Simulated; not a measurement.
# LiAu, HSE06 with spin-orbit coupling: a self-consistent calculation at fixed positions

Program: an electronic-structure code (development build), plane waves with its own PAW datasets. The cell is a known structure type with other elements put in, at an estimated volume. It was generated, and needn't be a real material.

## Input

Lengths are in Å, energies in eV and positions fractional. Keys for the starting density, mixing and convergence are left out.

```yaml
crystal:
  lattice:
    - [3.110989, 0.0, 0.0]
    - [0.0, 3.110989, 0.0]
    - [0.0, 0.0, 3.110989]
  atoms:
    - { symbol: Li, position: [0.0, 0.0, 0.0] }
    - { symbol: Au, position: [0.5, 0.5, 0.5] }
kpoints:
  mp_grid: { grid: [4, 4, 4], shift: [0, 0, 0] }
magnetization:
  noncollinear: true
  spin_orbit: true
scf:
  occupations: { method: cold, width: 0.2405 }
hamiltonian:
  pseudopotentials: { kind: paw_fr }
  xc: hse06
basis:
  ecutwfc: 420
```

## Result

The hybrid ran on the mesh above. Its free energy and density were then corrected to a 6×6×6 mesh, by adding the change that a PBE run showed between the two meshes.

- Free energy: -13371.3525 eV per cell, -6685.6763 eV per atom (its zero depends on the PAW datasets)
- Valence electrons: 22
- k-points at the start of the run: 10
- Spin: spinor wavefunctions, with every site's spin moment under 0.01 μB

Electrons near each atom are the smooth valence density's integral over a sphere (radii in Å: Li 1.40, Au 1.40). The spheres may overlap, only waves up to 11 Å⁻¹ are summed, and the values aren't ionic charges.

| Atom | Electrons |
|---|---|
| Li 1 | 3.00 |
| Au 2 | 17.86 |

Long-wave Fourier components of the smooth valence density, as its integral over the cell times exp(-iG·r), in electrons:

| h k l | d, Å | Re | Im |
|---|---|---|---|
| 0 0 1 | 3.111 | -10.2 | 0.00 |
| 0 1 0 | 3.111 | -10.2 | 0.00 |
| 1 0 0 | 3.111 | -10.2 | 0.00 |
| 0 1 1 | 2.200 | 9.76 | 0.00 |
| 0 1 -1 | 2.200 | 9.76 | 0.00 |
| 1 0 1 | 2.200 | 9.76 | 0.00 |
| 1 0 -1 | 2.200 | 9.76 | 0.00 |
| 1 1 0 | 2.200 | 9.76 | 0.00 |
| 1 -1 0 | 2.200 | 9.76 | 0.00 |
| 1 1 1 | 1.796 | -4.37 | 0.00 |
| 1 1 -1 | 1.796 | -4.37 | 0.00 |
| 1 -1 1 | 1.796 | -4.37 | 0.00 |
| 1 -1 -1 | 1.796 | -4.37 | 0.00 |
| 0 0 2 | 1.556 | 5.42 | 0.00 |

This state isn't known to be the ground state.
